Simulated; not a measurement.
# Ni4Te8, r2SCAN: a self-consistent calculation at fixed positions

Program: an electronic-structure code (development build), plane waves with its own PAW datasets. The cell is a known structure type with other elements put in, at an estimated volume. It was generated, and needn't be a real material.

## Input

Lengths are in Å, energies in eV and positions fractional. Keys for the starting density, mixing and convergence are left out.

```yaml
crystal:
  lattice:
    - [6.238574, 0.0, 0.0]
    - [0.0, 6.238574, 0.0]
    - [0.0, 0.0, 6.238574]
  atoms:
    - { symbol: Ni, position: [0.0, 0.0, 0.0] }
    - { symbol: Ni, position: [0.5, 0.0, 0.5] }
    - { symbol: Ni, position: [0.5, 0.5, 0.0] }
    - { symbol: Ni, position: [0.0, 0.5, 0.5] }
    - { symbol: Te, position: [0.384, 0.384, 0.384] }
    - { symbol: Te, position: [0.116, 0.616, 0.884] }
    - { symbol: Te, position: [0.884, 0.116, 0.616] }
    - { symbol: Te, position: [0.616, 0.884, 0.116] }
    - { symbol: Te, position: [0.616, 0.616, 0.616] }
    - { symbol: Te, position: [0.884, 0.384, 0.116] }
    - { symbol: Te, position: [0.116, 0.884, 0.384] }
    - { symbol: Te, position: [0.384, 0.116, 0.884] }
kpoints:
  mp_grid: { grid: [3, 3, 3], shift: [0.0, 0.0, 0.0] }
magnetization:
  spin_polarized: false
scf:
  occupations: { method: fermi_dirac }
  lower_state_search: "off"
hamiltonian:
  pseudopotentials: { kind: paw }
  xc: r2scan
basis:
  ecutwfc: 500
```

## Result

- Free energy: -79339.0893 eV per cell, -6611.5908 eV per atom (its zero depends on the PAW datasets)
- Energy extrapolated to zero smearing: -79338.9563 eV per cell
- Valence electrons: 200
- k-points at the start of the run: 4
- Spin: not polarised

Electrons near each atom are the smooth valence density's integral over a sphere (radii in Å: Ni 1.38, Te 1.40). The spheres may overlap, only waves up to 11 Å⁻¹ are summed, and the values aren't ionic charges.

| Atom | Electrons |
|---|---|
| Ni 1 | 17.81 |
| Ni 2 | 17.81 |
| Ni 3 | 17.81 |
| Ni 4 | 17.81 |
| Te 5 | 14.32 |
| Te 6 | 14.32 |
| Te 7 | 14.32 |
| Te 8 | 14.32 |
| Te 9 | 14.32 |
| Te 10 | 14.32 |
| Te 11 | 14.32 |
| Te 12 | 14.32 |

Long-wave Fourier components of the smooth valence density, as its integral over the cell times exp(-iG·r), in electrons:

| h k l | d, Å | Re | Im |
|---|---|---|---|
| 1 1 1 | 3.602 | 23.3 | 0.00 |
| 1 1 -1 | 3.602 | 23.3 | 0.00 |
| 1 -1 1 | 3.602 | 23.3 | 0.00 |
| 1 -1 -1 | 3.602 | 23.3 | 0.00 |
| 0 0 2 | 3.119 | 64.4 | 0.00 |
| 0 2 0 | 3.119 | 64.4 | 0.00 |
| 2 0 0 | 3.119 | 64.4 | 0.00 |
| 0 2 1 | 2.790 | 46.5 | 0.00 |
| 0 2 -1 | 2.790 | -46.5 | 0.00 |
| 1 0 2 | 2.790 | 46.5 | 0.00 |
| 1 0 -2 | 2.790 | -46.5 | 0.00 |
| 2 1 0 | 2.790 | 46.5 | 0.00 |
| 2 -1 0 | 2.790 | -46.5 | 0.00 |
| 1 1 2 | 2.547 | -31.7 | 0.00 |

This state isn't known to be the ground state.
